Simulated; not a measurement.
# Zn2Fe4O8, RPBE +U: a self-consistent calculation at fixed positions

Program: an electronic-structure code (development build), plane waves with its own PAW datasets. The cell is a known structure type with other elements put in, at an estimated volume. It was generated, and needn't be a real material.

## Input

Lengths are in Å, energies in eV and positions fractional. Keys for the starting density, mixing and convergence are left out.

```yaml
crystal:
  lattice:
    - [0.0, 5.647019, 0.0]
    - [5.647019, 0.0, 0.0]
    - [2.82351, 2.82351, -4.557486]
  atoms:
    - { symbol: Zn, position: [0.0, 0.0, 0.0] }
    - { symbol: Zn, position: [0.75, 0.25, 0.5] }
    - { symbol: Fe, position: [0.875, 0.625, 0.75] }
    - { symbol: Fe, position: [0.375, 0.625, 0.25] }
    - { symbol: Fe, position: [0.375, 0.625, 0.75] }
    - { symbol: Fe, position: [0.375, 0.125, 0.25] }
    - { symbol: O, position: [0.613, 0.386, 0.228] }
    - { symbol: O, position: [0.136, 0.409, 0.728] }
    - { symbol: O, position: [0.159, 0.386, 0.228] }
    - { symbol: O, position: [0.136, 0.863, 0.728] }
    - { symbol: O, position: [0.137, 0.864, 0.272] }
    - { symbol: O, position: [0.614, 0.387, 0.772] }
    - { symbol: O, position: [0.591, 0.864, 0.272] }
    - { symbol: O, position: [0.614, 0.841, 0.772] }
kpoints:
  mp_grid: { grid: [4, 4, 4], shift: [0.0, 0.0, 0.0] }
magnetization:
  spin_polarized: false
scf:
  occupations: { method: fermi_dirac, width: 0.0338 }
  lower_state_search: "off"
hamiltonian:
  pseudopotentials: { kind: paw }
  xc: rpbe
  hubbard:
    projectors: all-electron-ortho-atomic
    sites: [{ species: Fe, l: d, u_eff: 5.08 }]
basis:
  ecutwfc: 420
```

## Result

- Free energy: -29124.1681 eV per cell, -2080.2977 eV per atom (its zero depends on the PAW datasets)
- Energy extrapolated to zero smearing: -29124.1325 eV per cell
- Valence electrons: 136
- k-points at the start of the run: 13
- Spin: not polarised

Electrons near each atom are the smooth valence density's integral over a sphere (radii in Å: Zn 1.40, Fe 1.40, O 0.95). The spheres may overlap, only waves up to 11 Å⁻¹ are summed, and the values aren't ionic charges.

| Atom | Electrons |
|---|---|
| Zn 1 | 11.72 |
| Zn 2 | 11.72 |
| Fe 3 | 16.44 |
| Fe 4 | 16.44 |
| Fe 5 | 16.44 |
| Fe 6 | 16.44 |
| O 7 | 5.72 |
| O 8 | 5.72 |
| O 9 | 5.72 |
| O 10 | 5.72 |
| O 11 | 5.72 |
| O 12 | 5.72 |
| O 13 | 5.72 |
| O 14 | 5.72 |

Eigenvalues of the Hubbard occupation matrices (for one spin):

- Fe 3 3d: 0.21 0.33 0.64 0.99 0.99
- Fe 4 3d: 0.21 0.33 0.64 0.99 0.99
- Fe 5 3d: 0.21 0.33 0.64 0.99 0.99
- Fe 6 3d: 0.21 0.33 0.64 0.99 0.99

Long-wave Fourier components of the smooth valence density, as the integral over the cell of the density times exp(-iG·r), in electrons:

| h k l | d, Å | Re | Im |
|---|---|---|---|
| 0 1 1 | 4.800 | -12.5 | -12.5 |
| 1 0 1 | 4.800 | -12.5 | 12.5 |
| 0 1 0 | 4.800 | -12.5 | 12.5 |
| 1 0 0 | 4.800 | -12.5 | -12.5 |
| 1 1 0 | 3.003 | 17.5 | 0.00 |
| 1 1 2 | 3.003 | 17.5 | 0.00 |
| 1 -1 1 | 3.003 | 17.5 | 0.00 |
| 1 -1 -1 | 3.003 | 17.5 | 0.00 |
| 0 2 1 | 2.824 | 16.9 | 0.00 |
| 2 0 1 | 2.824 | 16.9 | 0.00 |
| 0 1 2 | 2.676 | 22.1 | -22.1 |
| 0 1 -1 | 2.676 | 22.1 | 22.1 |
| 1 0 2 | 2.676 | 22.1 | 22.1 |
| 1 0 -1 | 2.676 | 22.1 | -22.1 |

This state isn't known to be the ground state. Spin polarisation was switched off, and a magnetic state may lie much lower.
